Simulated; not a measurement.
# SBeO4, a composed functional: a self-consistent calculation at fixed positions

Program: an electronic-structure code (development build), plane waves with its own PAW datasets. The cell matches entry 1528540 of the Crystallography Open Database, at 1.012 times its volume per atom.

## Input

Lengths are in Å, energies in eV and positions fractional. Keys for the starting density, mixing and convergence are left out.

```yaml
crystal:
  lattice:
    - [0.0, 4.50736, 0.0]
    - [4.50736, 0.0, 0.0]
    - [2.25368, 2.25368, -3.463339]
  atoms:
    - { symbol: S, position: [0.0, 0.0, 0.0] }
    - { symbol: Be, position: [0.75, 0.25, 0.5] }
    - { symbol: O, position: [0.364, 0.002, 0.74] }
    - { symbol: O, position: [0.998, 0.104, 0.26] }
    - { symbol: O, position: [0.896, 0.258, 0.74] }
    - { symbol: O, position: [0.742, 0.636, 0.26] }
kpoints:
  mp_grid: { grid: [5, 5, 5], shift: [0.0, 0.0, 0.5] }
magnetization:
  spin_polarized: false
scf:
  occupations: { method: fermi_dirac }
  lower_state_search: "off"
hamiltonian:
  pseudopotentials: { kind: paw }
  xc: { exchange: { rpbe: 0.7, b88: 0.3 }, correlation: pbesol }
basis:
  ecutwfc: 420
```

## Result

- Free energy: -3284.1020 eV per cell, -547.3503 eV per atom (its zero depends on the PAW datasets)
- Energy extrapolated to zero smearing: -3284.1020 eV per cell
- Valence electrons: 32
- k-points at the start of the run: 21
- Spin: not polarised

Electrons near each atom are the smooth valence density's integral over a sphere (radii in Å: S 1.32, Be 1.31, O 0.95). The spheres may overlap, only waves up to 11 Å⁻¹ are summed, and the values aren't ionic charges.

| Atom | Electrons |
|---|---|
| S 1 | 9.64 |
| Be 2 | 5.26 |
| O 3 | 6.00 |
| O 4 | 6.00 |
| O 5 | 6.00 |
| O 6 | 6.00 |

Long-wave Fourier components of the smooth valence density, as its integral over the cell times exp(-iG·r), in electrons:

| h k l | d, Å | Re | Im |
|---|---|---|---|
| 0 1 0 | 3.778 | 8.49 | -5.09 |
| 0 1 1 | 3.778 | 8.49 | 5.09 |
| 1 0 0 | 3.778 | 8.49 | 5.09 |
| 1 0 1 | 3.778 | 8.49 | -5.09 |
| 0 0 1 | 3.463 | 0.88 | 0.00 |
| 1 1 1 | 3.187 | 3.17 | 0.00 |
| 1 -1 0 | 3.187 | 3.17 | 0.00 |
| 1 1 0 | 2.345 | 1.43 | -10.6 |
| 1 -1 1 | 2.345 | 1.43 | -10.6 |
| 1 -1 -1 | 2.345 | 1.43 | 10.6 |
| 1 1 2 | 2.345 | 1.43 | 10.6 |
| 0 2 1 | 2.254 | -5.77 | 0.00 |
| 2 0 1 | 2.254 | -5.77 | 0.00 |
| 0 1 2 | 2.055 | -3.09 | 2.33 |

This state isn't known to be the ground state.
